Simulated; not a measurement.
# Pr3Ga3Mg3, PBE: a self-consistent calculation at fixed positions

Program: an electronic-structure code (development build), plane waves with its own PAW datasets. The cell is strained, with displaced atoms. It was generated, and needn't be a real material.

## Input

Lengths are in Å, energies in eV and positions fractional. Keys for the starting density, mixing and convergence are left out.

```yaml
crystal:
  lattice:
    - [3.756247, 6.570052, -0.020782]
    - [-3.759658, 6.572021, 0.012161]
    - [-0.019958, -0.003015, 4.586659]
  atoms:
    - { symbol: Pr, position: [0.412774, 0.561349, 0.994966] }
    - { symbol: Pr, position: [0.569598, 0.015899, 0.988608] }
    - { symbol: Pr, position: [0.995591, 0.424711, 0.975694] }
    - { symbol: Ga, position: [0.002845, 0.011158, 0.980969] }
    - { symbol: Ga, position: [0.341399, 0.332893, 0.54605] }
    - { symbol: Ga, position: [0.655889, 0.680738, 0.472791] }
    - { symbol: Mg, position: [0.745592, 0.229855, 0.525121] }
    - { symbol: Mg, position: [0.258353, 0.99834, 0.542933] }
    - { symbol: Mg, position: [0.009202, 0.740752, 0.509772] }
kpoints:
  mp_grid: { grid: [3, 3, 4], shift: [0.0, 0.0, 0.5] }
magnetization:
  spin_polarized: false
scf:
  occupations: { method: fermi_dirac }
  lower_state_search: "off"
hamiltonian:
  pseudopotentials: { kind: paw }
  xc: pbe
basis:
  ecutwfc: 420
```

## Result

- Free energy: -37925.7434 eV per cell, -4213.9715 eV per atom (its zero depends on the PAW datasets)
- Energy extrapolated to zero smearing: -37924.9904 eV per cell
- Valence electrons: 108
- k-points at the start of the run: 18
- Spin: not polarised

Electrons near each atom are the smooth valence density's integral over a sphere (radii in Å: Pr 1.40, Ga 1.40, Mg 1.40). The spheres may overlap, only waves up to 11 Å⁻¹ are summed, and the values aren't ionic charges.

| Atom | Electrons |
|---|---|
| Pr 1 | 10.39 |
| Pr 2 | 10.42 |
| Pr 3 | 10.40 |
| Ga 4 | 11.99 |
| Ga 5 | 12.16 |
| Ga 6 | 12.00 |
| Mg 7 | 8.96 |
| Mg 8 | 8.95 |
| Mg 9 | 8.93 |

Long-wave Fourier components of the smooth valence density, as its integral over the cell times exp(-iG·r), in electrons:

| h k l | d, Å | Re | Im |
|---|---|---|---|
| 1 1 0 | 6.571 | 0.83 | 2.82 |
| 0 1 0 | 6.526 | 1.89 | -2.12 |
| 1 0 0 | 6.523 | -0.98 | -1.58 |
| 0 0 1 | 4.587 | -9.06 | 8.94 |
| 1 2 0 | 3.786 | 15.7 | -6.88 |
| 2 1 0 | 3.784 | 14.1 | -0.01 |
| 1 0 -1 | 3.767 | 3.56 | -1.96 |
| 0 1 1 | 3.765 | 10.6 | -0.83 |
| 1 1 -1 | 3.763 | 9.45 | -1.67 |
| 1 1 1 | 3.759 | 4.71 | -0.30 |
| 1 -1 0 | 3.758 | 12.2 | -1.71 |
| 0 1 -1 | 3.740 | -0.19 | -4.83 |
| 1 0 1 | 3.737 | 12.9 | 0.77 |
| 2 2 0 | 3.285 | 3.95 | 3.64 |

This state isn't known to be the ground state.
